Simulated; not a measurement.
# Eu2Au2Ge2Nd4Bi4, r2SCAN: a self-consistent calculation at fixed positions

Program: an electronic-structure code (development build), plane waves with its own PAW datasets. The cell is a stack of two films. It was generated, and needn't be a real material.

## Input

Lengths are in Å, energies in eV and positions fractional. Keys for the starting density, mixing and convergence are left out.

```yaml
crystal:
  lattice:
    - [4.512211, 0.030425, -0.070819]
    - [2.287148, 4.632583, -0.046167]
    - [-0.296024, -0.044071, 18.996091]
  atoms:
    - { symbol: Eu, position: [0.265791, 0.926915, 0.091471] }
    - { symbol: Eu, position: [0.957627, 0.509971, 0.224049] }
    - { symbol: Au, position: [0.569334, 0.335263, 0.099958] }
    - { symbol: Au, position: [0.367002, 0.844936, 0.281536] }
    - { symbol: Ge, position: [0.693755, 0.058495, 0.24764] }
    - { symbol: Ge, position: [0.83727, 0.553055, 0.038198] }
    - { symbol: Nd, position: [0.497768, 0.401207, 0.376879] }
    - { symbol: Nd, position: [0.874261, 0.753737, 0.522052] }
    - { symbol: Nd, position: [0.174276, 0.142078, 0.694653] }
    - { symbol: Nd, position: [0.490598, 0.445154, 0.848476] }
    - { symbol: Bi, position: [0.190326, 0.092804, 0.44891] }
    - { symbol: Bi, position: [0.528245, 0.423692, 0.615974] }
    - { symbol: Bi, position: [0.854238, 0.787309, 0.78466] }
    - { symbol: Bi, position: [0.131695, 0.159598, 0.935216] }
kpoints:
  mp_grid: { grid: [5, 4, 1], shift: [0.5, 0.5, 0.0] }
magnetization:
  spin_polarized: false
scf:
  occupations: { method: gaussian, width: 0.1608 }
hamiltonian:
  pseudopotentials: { kind: paw }
  xc: r2scan
basis:
  ecutwfc: 500
```

## Result

- Free energy: -131498.7044 eV per cell, -9392.7646 eV per atom (its zero depends on the PAW datasets)
- Energy extrapolated to zero smearing: -131498.2410 eV per cell
- Valence electrons: 216
- k-points at the start of the run: 10
- Spin: not polarised

Electrons near each atom are the smooth valence density's integral over a sphere (radii in Å: Eu 1.40, Au 1.40, Ge 1.40, Nd 1.40, Bi 1.40). The spheres may overlap, only waves up to 11 Å⁻¹ are summed, and the values aren't ionic charges.

| Atom | Electrons |
|---|---|
| Eu 1 | 14.88 |
| Eu 2 | 14.91 |
| Au 3 | 18.08 |
| Au 4 | 18.12 |
| Ge 5 | 13.31 |
| Ge 6 | 13.13 |
| Nd 7 | 11.62 |
| Nd 8 | 11.53 |
| Nd 9 | 11.53 |
| Nd 10 | 11.58 |
| Bi 11 | 13.15 |
| Bi 12 | 13.07 |
| Bi 13 | 13.12 |
| Bi 14 | 13.01 |

Long-wave Fourier components of the smooth valence density, as its integral over the cell times exp(-iG·r), in electrons:

| h k l | d, Å | Re | Im |
|---|---|---|---|
| 0 0 1 | 18.989 | 13.5 | -30.4 |
| 0 0 2 | 9.495 | -12.8 | -12.6 |
| 0 0 3 | 6.330 | -2.80 | -3.71 |
| 0 0 4 | 4.747 | 10.1 | -21.2 |
| 0 1 0 | 4.617 | -3.34 | -11.1 |
| 0 1 -1 | 4.491 | -12.5 | 0.68 |
| 0 1 1 | 4.482 | -3.98 | -12.5 |
| 0 1 -2 | 4.159 | -4.72 | -21.6 |
| 0 1 2 | 4.145 | -10.8 | -2.25 |
| 1 1 0 | 4.074 | 3.47 | -17.3 |
| 1 0 0 | 4.032 | -11.1 | -2.49 |
| 1 1 -1 | 4.008 | 9.22 | -10.5 |
| 1 0 -1 | 3.965 | 3.12 | -7.66 |
| 1 1 1 | 3.959 | -9.63 | -14.4 |

This state isn't known to be the ground state.
